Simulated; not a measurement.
# Li4In2La4, r2SCAN: a self-consistent calculation at fixed positions

Program: an electronic-structure code (development build), plane waves with its own PAW datasets. The cell is a slab in vacuum. It was generated, and needn't be a real material.

## Input

Lengths are in Å, energies in eV and positions fractional. Keys for the starting density, mixing and convergence are left out.

```yaml
crystal:
  lattice:
    - [5.83722, 0.0, 0.0]
    - [1.621229, 8.028223, 0.0]
    - [0.0, 0.0, 16.644987]
  atoms:
    - { symbol: Li, position: [0.434478, 0.046595, 0.286598] }
    - { symbol: Li, position: [0.011593, 0.557472, 0.175856] }
    - { symbol: Li, position: [0.197142, 0.014006, 0.086564] }
    - { symbol: Li, position: [0.541274, 0.5322, 0.187202] }
    - { symbol: In, position: [0.195252, 0.794595, 0.228423] }
    - { symbol: In, position: [0.316581, 0.278589, 0.141161] }
    - { symbol: La, position: [0.305854, 0.580901, 0.032854] }
    - { symbol: La, position: [0.764564, 0.885321, 0.130006] }
    - { symbol: La, position: [0.84956, 0.366794, 0.026] }
    - { symbol: La, position: [0.857826, 0.204354, 0.239574] }
kpoints:
  mp_grid: { grid: [3, 3, 1], shift: [0.5, 0.0, 0.0] }
magnetization:
  spin_polarized: false
scf:
  occupations: { method: fermi_dirac }
  lower_state_search: "off"
hamiltonian:
  pseudopotentials: { kind: paw }
  xc: r2scan
basis:
  ecutwfc: 500
```

## Result

- Free energy: -37098.9142 eV per cell, -3709.8914 eV per atom (its zero depends on the PAW datasets)
- Energy extrapolated to zero smearing: -37098.7447 eV per cell
- Valence electrons: 82
- k-points at the start of the run: 5
- Spin: not polarised

Electrons near each atom are the smooth valence density's integral over a sphere (radii in Å: Li 1.40, In 1.40, La 1.40). The spheres may overlap, only waves up to 11 Å⁻¹ are summed, and the values aren't ionic charges.

| Atom | Electrons |
|---|---|
| Li 1 | 2.50 |
| Li 2 | 2.93 |
| Li 3 | 2.71 |
| Li 4 | 2.77 |
| In 5 | 11.53 |
| In 6 | 11.61 |
| La 7 | 8.28 |
| La 8 | 8.24 |
| La 9 | 8.24 |
| La 10 | 8.22 |

Long-wave Fourier components of the smooth valence density, as its integral over the cell times exp(-iG·r), in electrons:

| h k l | d, Å | Re | Im |
|---|---|---|---|
| 0 0 1 | 16.645 | 42.8 | -54.4 |
| 0 0 2 | 8.322 | -11.2 | -38.2 |
| 0 1 0 | 8.028 | -3.45 | -4.62 |
| 0 1 1 | 7.231 | -11.7 | -9.63 |
| 0 1 -1 | 7.231 | -8.44 | 1.40 |
| 0 1 2 | 5.778 | -17.7 | -1.24 |
| 0 1 -2 | 5.778 | -11.5 | -5.26 |
| 1 0 0 | 5.722 | 5.55 | -10.3 |
| 0 0 3 | 5.548 | -12.0 | -0.12 |
| 1 0 1 | 5.411 | -6.71 | -8.48 |
| 1 0 -1 | 5.411 | 10.2 | -0.39 |
| 1 1 0 | 5.168 | 9.48 | 4.93 |
| 1 1 1 | 4.936 | 6.15 | -3.29 |
| 1 1 -1 | 4.936 | -4.07 | 10.0 |

This state isn't known to be the ground state.
